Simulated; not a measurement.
# S4Gd2K2, PBE +U: a self-consistent calculation at fixed positions

Program: an electronic-structure code (development build), plane waves with its own PAW datasets. The cell is strained, with displaced atoms. It was generated, and needn't be a real material.

## Input

Lengths are in Å, energies in eV and positions fractional. Keys for the starting density, mixing and convergence are left out.

```yaml
crystal:
  lattice:
    - [6.121799, 3.553245, 0.010187]
    - [-2.02858, 3.532427, -0.001249]
    - [2.050851, 1.187749, 7.315792]
  symmetry: { detect: false, time_reversal: true }
  atoms:
    - { symbol: S, position: [0.271887, 0.477353, 0.7006] }
    - { symbol: S, position: [0.759713, 0.997556, 0.713668] }
    - { symbol: S, position: [0.222711, 0.977697, 0.310329] }
    - { symbol: S, position: [0.712209, 0.495575, 0.306872] }
    - { symbol: Gd, position: [0.01265, 0.500969, 0.504105], spin: 7.0 }
    - { symbol: Gd, position: [0.506474, 0.996886, 0.504962], spin: 7.0 }
    - { symbol: K, position: [0.005896, 0.981947, 0.998339] }
    - { symbol: K, position: [0.512308, 0.482823, 0.990046] }
kpoints:
  mp_grid: { grid: [3, 5, 3], shift: [0.0, 0.5, 0.0] }
magnetization:
  spin_polarized: true
scf:
  occupations: { method: fermi_dirac }
  lower_state_search: standard
hamiltonian:
  pseudopotentials: { kind: paw }
  xc: pbe
  hubbard:
    projectors: all-electron-ortho-atomic
    sites:
      - { species: Gd, l: f, u_eff: 3.97 }
      - { species: S, l: p, u_eff: 0.0 }
    v: [{ species: [Gd, S], l: [f, p], v: 1.57, r_cut: 3.141 }]
basis:
  ecutwfc: 420
```

## Result

- Free energy: -25363.0443 eV per cell, -3170.3805 eV per atom (its zero depends on the PAW datasets)
- Energy extrapolated to zero smearing: -25363.0443 eV per cell
- Valence electrons: 78
- k-points at the start of the run: 23
- Spin: collinear
- Total spin moment of the cell: about 0.0 μB

Electrons near each atom are the smooth valence density's integral over a sphere (radii in Å: S 1.32, Gd 1.40, K 1.40). The spheres may overlap, only waves up to 11 Å⁻¹ are summed, and the values aren't ionic charges. The spin moments are the program's own, from other spheres that don't overlap.

| Atom | Electrons | Spin moment, μB |
|---|---|---|
| S 1 | 5.42 | 0.00 |
| S 2 | 5.39 | 0.00 |
| S 3 | 5.42 | -0.01 |
| S 4 | 5.40 | 0.01 |
| Gd 5 | 15.67 | 6.89 |
| Gd 6 | 15.71 | -6.90 |
| K 7 | 7.85 | 0.00 |
| K 8 | 7.86 | 0.00 |

Long-wave Fourier components of the smooth valence density, as its integral over the cell times exp(-iG·r), in electrons:

| h k l | d, Å | Re | Im |
|---|---|---|---|
| 0 0 1 | 7.312 | -22.9 | 1.82 |
| 1 0 0 | 6.731 | -0.78 | -0.30 |
| 1 0 1 | 5.955 | 0.12 | 0.89 |
| 1 0 -1 | 4.329 | 0.42 | 1.66 |
| 0 1 0 | 4.073 | 0.00 | 0.31 |
| 1 0 2 | 3.734 | 0.00 | -1.07 |
| 0 0 2 | 3.656 | 24.3 | 0.64 |
| 0 1 -1 | 3.559 | -0.61 | -0.21 |
| 0 1 1 | 3.558 | 1.03 | -0.34 |
| 2 0 1 | 3.495 | -11.4 | 2.56 |
| 1 1 0 | 3.492 | -9.69 | 2.16 |
| 1 -1 0 | 3.478 | -9.87 | -0.41 |
| 1 1 1 | 3.368 | 21.0 | -1.97 |
| 2 0 0 | 3.365 | 21.4 | -5.33 |

This state isn't known to be the ground state.
